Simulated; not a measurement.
# Bi2ICl4Lu, PBE: a self-consistent calculation at fixed positions

Program: an electronic-structure code (development build), plane waves with its own PAW datasets. The cell is a known structure type with other elements put in, then strained and with its atoms displaced. It was generated, and needn't be a real material.

## Input

Lengths are in Å, energies in eV and positions fractional. Keys for the starting density, mixing and convergence are left out.

```yaml
crystal:
  lattice:
    - [4.450783, -0.013152, 0.024238]
    - [-0.013152, 4.453322, 0.029339]
    - [0.059755, 0.072331, 10.688446]
  atoms:
    - { symbol: Bi, position: [0.503367, 0.479632, 0.744427] }
    - { symbol: Bi, position: [0.489713, 0.486413, 0.258523] }
    - { symbol: I, position: [0.004731, 0.017075, 0.502896] }
    - { symbol: Cl, position: [0.489978, 4.1e-05, 0.861109] }
    - { symbol: Cl, position: [0.005786, 0.513517, 0.867347] }
    - { symbol: Cl, position: [0.50661, 0.99622, 0.137033] }
    - { symbol: Cl, position: [0.002203, 0.492377, 0.132567] }
    - { symbol: Lu, position: [0.010755, 0.007225, 0.010211] }
kpoints:
  mp_grid: { grid: [4, 4, 2], shift: [0.0, 0.0, 0.5] }
magnetization:
  spin_polarized: false
scf:
  occupations: { method: fermi_dirac }
  lower_state_search: "off"
hamiltonian:
  pseudopotentials: { kind: paw }
  xc: pbe
basis:
  ecutwfc: 420
```

## Result

- Free energy: -51357.4306 eV per cell, -6419.6788 eV per atom (its zero depends on the PAW datasets)
- Energy extrapolated to zero smearing: -51357.3125 eV per cell
- Valence electrons: 100
- k-points at the start of the run: 16
- Spin: not polarised

Electrons near each atom are the smooth valence density's integral over a sphere (radii in Å: Bi 1.40, I 1.40, Cl 1.28, Lu 1.40). The spheres may overlap, only waves up to 11 Å⁻¹ are summed, and the values aren't ionic charges.

| Atom | Electrons |
|---|---|
| Bi 1 | 12.87 |
| Bi 2 | 12.86 |
| I 3 | 15.01 |
| Cl 4 | 6.42 |
| Cl 5 | 6.40 |
| Cl 6 | 6.44 |
| Cl 7 | 6.45 |
| Lu 8 | 23.06 |

Long-wave Fourier components of the smooth valence density, as its integral over the cell times exp(-iG·r), in electrons:

| h k l | d, Å | Re | Im |
|---|---|---|---|
| 0 0 1 | 10.687 | 23.8 | -1.18 |
| 0 0 2 | 5.344 | 9.52 | -2.86 |
| 0 1 0 | 4.453 | 12.0 | -4.34 |
| 1 0 0 | 4.450 | 12.0 | -2.63 |
| 0 1 1 | 4.130 | 7.89 | -0.20 |
| 1 0 1 | 4.125 | 7.79 | -2.25 |
| 1 0 -1 | 4.092 | 8.75 | -0.09 |
| 0 1 -1 | 4.091 | 7.85 | 1.69 |
| 0 0 3 | 3.562 | -4.71 | -3.19 |
| 0 1 2 | 3.444 | 46.1 | -3.28 |
| 1 0 2 | 3.439 | 48.3 | -4.24 |
| 1 0 -2 | 3.401 | 47.1 | 1.91 |
| 0 1 -2 | 3.398 | 46.9 | 2.91 |
| 1 -1 0 | 3.157 | 29.8 | -0.94 |

This state isn't known to be the ground state.
